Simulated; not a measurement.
# F6KAgCs2, PBE: a self-consistent calculation at fixed positions

Program: an electronic-structure code (development build), plane waves with its own PAW datasets. The cell matches entry 1509285 of the Crystallography Open Database, at 1.035 times its volume per atom.

## Input

Lengths are in Å, energies in eV and positions fractional. Keys for the starting density, mixing and convergence are left out.

```yaml
crystal:
  lattice:
    - [0.0, 4.640143, 4.640143]
    - [4.640143, 0.0, 4.640143]
    - [4.640143, 4.640143, 0.0]
  atoms:
    - { symbol: F, position: [0.77, 0.23, 0.23] }
    - { symbol: F, position: [0.23, 0.77, 0.23] }
    - { symbol: F, position: [0.23, 0.77, 0.77] }
    - { symbol: F, position: [0.77, 0.23, 0.77] }
    - { symbol: F, position: [0.23, 0.23, 0.77] }
    - { symbol: F, position: [0.77, 0.77, 0.23] }
    - { symbol: K, position: [0.5, 0.5, 0.5] }
    - { symbol: Ag, position: [0.0, 0.0, 0.0] }
    - { symbol: Cs, position: [0.25, 0.25, 0.25] }
    - { symbol: Cs, position: [0.75, 0.75, 0.75] }
kpoints:
  mp_grid: { grid: [4, 4, 4], shift: [0.0, 0.0, 0.0] }
magnetization:
  spin_polarized: false
scf:
  occupations: { method: fermi_dirac }
  lower_state_search: "off"
hamiltonian:
  pseudopotentials: { kind: paw }
  xc: pbe
basis:
  ecutwfc: 420
```

## Result

- Free energy: -25324.6341 eV per cell, -2532.4634 eV per atom (its zero depends on the PAW datasets)
- Energy extrapolated to zero smearing: -25324.5035 eV per cell
- Valence electrons: 88
- k-points at the start of the run: 8
- Spin: not polarised

Electrons near each atom are the smooth valence density's integral over a sphere (radii in Å: F 0.96, K 1.40, Ag 1.40, Cs 1.40). The spheres may overlap, only waves up to 11 Å⁻¹ are summed, and the values aren't ionic charges.

| Atom | Electrons |
|---|---|
| F 1 | 6.64 |
| F 2 | 6.64 |
| F 3 | 6.64 |
| F 4 | 6.64 |
| F 5 | 6.64 |
| F 6 | 6.64 |
| K 7 | 7.92 |
| Ag 8 | 17.98 |
| Cs 9 | 6.69 |
| Cs 10 | 6.69 |

Long-wave Fourier components of the smooth valence density, as its integral over the cell times exp(-iG·r), in electrons:

| h k l | d, Å | Re | Im |
|---|---|---|---|
| 0 0 1 | 5.358 | 14.0 | 0.00 |
| 0 1 0 | 5.358 | 14.0 | 0.00 |
| 1 0 0 | 5.358 | 14.0 | 0.00 |
| 1 1 1 | 5.358 | 14.0 | 0.00 |
| 0 1 1 | 4.640 | 24.6 | 0.00 |
| 1 0 1 | 4.640 | 24.6 | 0.00 |
| 1 1 0 | 4.640 | 24.6 | 0.00 |
| 1 2 1 | 3.281 | 14.9 | 0.00 |
| 2 1 1 | 3.281 | 14.9 | 0.00 |
| 0 1 -1 | 3.281 | 14.9 | 0.00 |
| 1 0 -1 | 3.281 | 14.9 | 0.00 |
| 1 1 2 | 3.281 | 14.9 | 0.00 |
| 1 -1 0 | 3.281 | 14.9 | 0.00 |
| 0 1 2 | 2.798 | 5.81 | 0.00 |

This state isn't known to be the ground state.
